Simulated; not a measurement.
# Sr2ZnCo2, HSE06: a self-consistent calculation at fixed positions

Program: an electronic-structure code (development build), plane waves with its own PAW datasets. The cell is a known structure type with other elements put in, at an estimated volume. It was generated, and needn't be a real material.

## Input

Lengths are in Å, energies in eV and positions fractional. Keys for the starting density, mixing and convergence are left out.

```yaml
crystal:
  lattice:
    - [0.0, 3.968325, 0.0]
    - [3.968325, 0.0, 0.0]
    - [1.984162, 1.984162, -6.654517]
  atoms:
    - { symbol: Sr, position: [0.3409, 0.3409, 0.3182] }
    - { symbol: Sr, position: [0.6591, 0.6591, 0.6818] }
    - { symbol: Zn, position: [0.0, 0.0, 0.0] }
    - { symbol: Co, position: [0.1449, 0.1449, 0.7102] }
    - { symbol: Co, position: [0.8551, 0.8551, 0.2898] }
kpoints:
  mp_grid: { grid: [3, 3, 2], shift: [0, 0, 0] }
magnetization:
  spin_polarized: false
scf:
  occupations: { method: cold, width: 0.027 }
hamiltonian:
  pseudopotentials: { kind: paw }
  xc: hse06
basis:
  ecutwfc: 420
```

## Result

The hybrid ran on the mesh above. Its free energy and density were then corrected to a 5×5×3 mesh, by adding the change that a PBE run showed between the two meshes.

- Free energy: -20652.7964 eV per cell, -4130.5593 eV per atom (its zero depends on the PAW datasets)
- Valence electrons: 66
- k-points at the start of the run: 8
- Spin: not polarised

Electrons near each atom are the smooth valence density's integral over a sphere (radii in Å: Sr 1.40, Zn 1.40, Co 1.39). The spheres may overlap, only waves up to 11 Å⁻¹ are summed, and the values aren't ionic charges.

| Atom | Electrons |
|---|---|
| Sr 1 | 8.23 |
| Sr 2 | 8.23 |
| Zn 3 | 12.37 |
| Co 4 | 17.06 |
| Co 5 | 17.06 |

Long-wave Fourier components of the smooth valence density, as its integral over the cell times exp(-iG·r), in electrons:

| h k l | d, Å | Re | Im |
|---|---|---|---|
| 0 0 1 | 6.654 | -3.74 | 0.00 |
| 0 1 0 | 3.803 | 20.5 | 0.00 |
| 1 0 0 | 3.803 | 20.5 | 0.00 |
| 0 1 1 | 3.803 | 20.5 | 0.00 |
| 1 0 1 | 3.803 | 20.5 | 0.00 |
| 0 0 2 | 3.327 | -21.7 | 0.00 |
| 0 1 2 | 2.958 | -5.75 | 0.00 |
| 0 1 -1 | 2.958 | -5.76 | 0.00 |
| 1 0 2 | 2.958 | -5.75 | 0.00 |
| 1 0 -1 | 2.958 | -5.76 | 0.00 |
| 1 -1 0 | 2.806 | 41.1 | 0.00 |
| 1 1 1 | 2.806 | 41.0 | 0.00 |
| 1 1 0 | 2.586 | -1.17 | 0.00 |
| 1 1 2 | 2.586 | -1.16 | 0.00 |

This state isn't known to be the ground state.
